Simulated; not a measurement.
# CsTiBr3, PBE +U with spin-orbit coupling: a self-consistent calculation at fixed positions

Program: an electronic-structure code (development build), plane waves with its own PAW datasets. The cell is a known structure type with other elements put in, at an estimated volume. It was generated, and needn't be a real material.

## Input

Lengths are in Å, energies in eV and positions fractional. Keys for the starting density, mixing and convergence are left out.

```yaml
crystal:
  lattice:
    - [5.20545726, 0.0, 0.0]
    - [0.0, 5.20545726, 0.0]
    - [0.0, 0.0, 5.20545726]
  atoms:
    - { symbol: Cs, position: [0.0, 0.0, 0.0] }
    - { symbol: Ti, position: [0.5, 0.5, 0.5], spin: 1, spin_axis: [0.03103, -0.28866, 0.95693] }
    - { symbol: Br, position: [0.0, 0.5, 0.5] }
    - { symbol: Br, position: [0.5, 0.0, 0.5] }
    - { symbol: Br, position: [0.5, 0.5, 0.0] }
kpoints:
  mp_grid: { grid: [4, 4, 4], shift: [0.5, 0.5, 0.5] }
magnetization:
  noncollinear: true
  spin_orbit: true
scf:
  occupations: { method: fermi_dirac }
hamiltonian:
  pseudopotentials: { kind: paw_fr }
  xc: pbe
  hubbard:
    projectors: all-electron-ortho-atomic
    sites: [{ species: Ti, l: d, u: 6.82, j: 0.72 }]
basis:
  ecutwfc: 420
```

## Result

- Free energy: -16529.6814 eV per cell, -3305.9363 eV per atom (its zero depends on the PAW datasets)
- Energy extrapolated to zero smearing: -16529.6814 eV per cell
- Valence electrons: 42
- k-points at the start of the run: 32
- Spin: spinor wavefunctions
- Total spin moment of the cell: about (1.0, 1.0, 1.0) μB

Electrons near each atom are the smooth valence density's integral over a sphere (radii in Å: Cs 1.40, Ti 1.40, Br 1.40). The spheres may overlap, only waves up to 11 Å⁻¹ are summed, and the values aren't ionic charges. The spin moments are the program's own, under a smooth weight round each atom that overlaps its neighbours', so an atom can show some of a neighbour's spin and they needn't add up to the total.

| Atom | Electrons | Spin moment (x, y, z), μB |
|---|---|---|
| Cs 1 | 6.71 | 0.00, 0.00, 0.00 |
| Ti 2 | 10.78 | 0.75, 0.75, 0.76 |
| Br 3 | 6.23 | 0.01, 0.01, 0.01 |
| Br 4 | 6.24 | 0.01, 0.01, 0.01 |
| Br 5 | 6.24 | 0.01, 0.01, 0.01 |

Eigenvalues of the Hubbard occupation matrices (spin and orbital together):

- Ti 2 3d: 0.03 0.03 0.04 0.04 0.11 0.12 0.12 0.12 0.99 0.99

Long-wave Fourier components of the smooth valence density, as the integral over the cell of the density times exp(-iG·r), in electrons:

| h k l | d, Å | Re | Im |
|---|---|---|---|
| 0 0 1 | 5.205 | -9.02 | 0.00 |
| 0 1 0 | 5.205 | -9.02 | 0.00 |
| 1 0 0 | 5.205 | -9.02 | 0.00 |
| 0 1 1 | 3.681 | 8.57 | 0.00 |
| 0 1 -1 | 3.681 | 8.52 | 0.00 |
| 1 0 1 | 3.681 | 8.57 | 0.00 |
| 1 0 -1 | 3.681 | 8.52 | 0.00 |
| 1 1 0 | 3.681 | 8.57 | 0.00 |
| 1 -1 0 | 3.681 | 8.52 | 0.00 |
| 1 1 1 | 3.005 | 4.41 | 0.00 |
| 1 1 -1 | 3.005 | 4.42 | 0.00 |
| 1 -1 1 | 3.005 | 4.42 | 0.00 |
| 1 -1 -1 | 3.005 | 4.42 | 0.00 |
| 0 0 2 | 2.603 | 15.0 | 0.00 |

This state isn't known to be the ground state.
